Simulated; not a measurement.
# Sr2B4Ir4, r2SCAN: a self-consistent calculation at fixed positions

Program: an electronic-structure code (development build), plane waves with its own PAW datasets. The cell is strained, with displaced atoms. It was generated, and needn't be a real material.

## Input

Lengths are in Å, energies in eV and positions fractional. Keys for the starting density, mixing and convergence are left out.

```yaml
crystal:
  lattice:
    - [-0.061846, 4.847369, 3.029602]
    - [-0.031262, -4.907363, 3.123211]
    - [5.4868, 0.01256, -3.159234]
  atoms:
    - { symbol: Sr, position: [0.977319, 0.976869, 0.992911] }
    - { symbol: Sr, position: [0.782052, 0.256303, 0.51787] }
    - { symbol: B, position: [0.348149, 0.700504, 0.998669] }
    - { symbol: B, position: [0.681557, 0.327109, 0.972853] }
    - { symbol: B, position: [0.420359, 0.563168, 0.501088] }
    - { symbol: B, position: [0.06118, 0.915922, 0.521373] }
    - { symbol: Ir, position: [0.365934, 0.355255, 0.735043] }
    - { symbol: Ir, position: [0.568789, 0.608874, 0.253474] }
    - { symbol: Ir, position: [0.34121, 0.845682, 0.744382] }
    - { symbol: Ir, position: [0.118638, 0.63937, 0.230546] }
kpoints:
  mp_grid: { grid: [4, 4, 4], shift: [0.0, 0.5, 0.5] }
magnetization:
  spin_polarized: false
scf:
  occupations: { method: fermi_dirac }
  lower_state_search: "off"
hamiltonian:
  pseudopotentials: { kind: paw }
  xc: r2scan
basis:
  ecutwfc: 500
```

## Result

- Free energy: -55536.8248 eV per cell, -5553.6825 eV per atom (its zero depends on the PAW datasets)
- Energy extrapolated to zero smearing: -55536.7891 eV per cell
- Valence electrons: 100
- k-points at the start of the run: 32
- Spin: not polarised

Electrons near each atom are the smooth valence density's integral over a sphere (radii in Å: Sr 1.40, B 1.15, Ir 1.40). The spheres may overlap, only waves up to 11 Å⁻¹ are summed, and the values aren't ionic charges.

| Atom | Electrons |
|---|---|
| Sr 1 | 8.08 |
| Sr 2 | 8.09 |
| B 3 | 3.10 |
| B 4 | 2.84 |
| B 5 | 3.03 |
| B 6 | 2.95 |
| Ir 7 | 16.30 |
| Ir 8 | 16.28 |
| Ir 9 | 16.35 |
| Ir 10 | 16.19 |

Long-wave Fourier components of the smooth valence density, as its integral over the cell times exp(-iG·r), in electrons:

| h k l | d, Å | Re | Im |
|---|---|---|---|
| 0 0 1 | 5.438 | -0.38 | 1.93 |
| 1 -1 0 | 4.877 | -0.20 | 1.44 |
| 0 1 -1 | 4.769 | -14.1 | -11.0 |
| 1 0 -1 | 4.713 | -11.1 | 9.66 |
| 0 1 0 | 4.686 | -15.1 | 15.6 |
| 1 0 0 | 4.608 | -12.4 | -18.8 |
| 1 -1 -1 | 3.643 | 1.57 | -0.74 |
| 1 -1 1 | 3.619 | 7.20 | -1.38 |
| 1 1 -1 | 3.075 | -0.53 | 4.15 |
| 0 1 -2 | 3.015 | 17.5 | -18.7 |
| 1 0 -2 | 3.007 | 21.5 | 23.0 |
| 0 1 1 | 2.952 | 17.4 | 19.0 |
| 1 0 1 | 2.926 | 16.4 | -12.1 |
| 1 -2 1 | 2.806 | -5.76 | -3.51 |

This state isn't known to be the ground state.
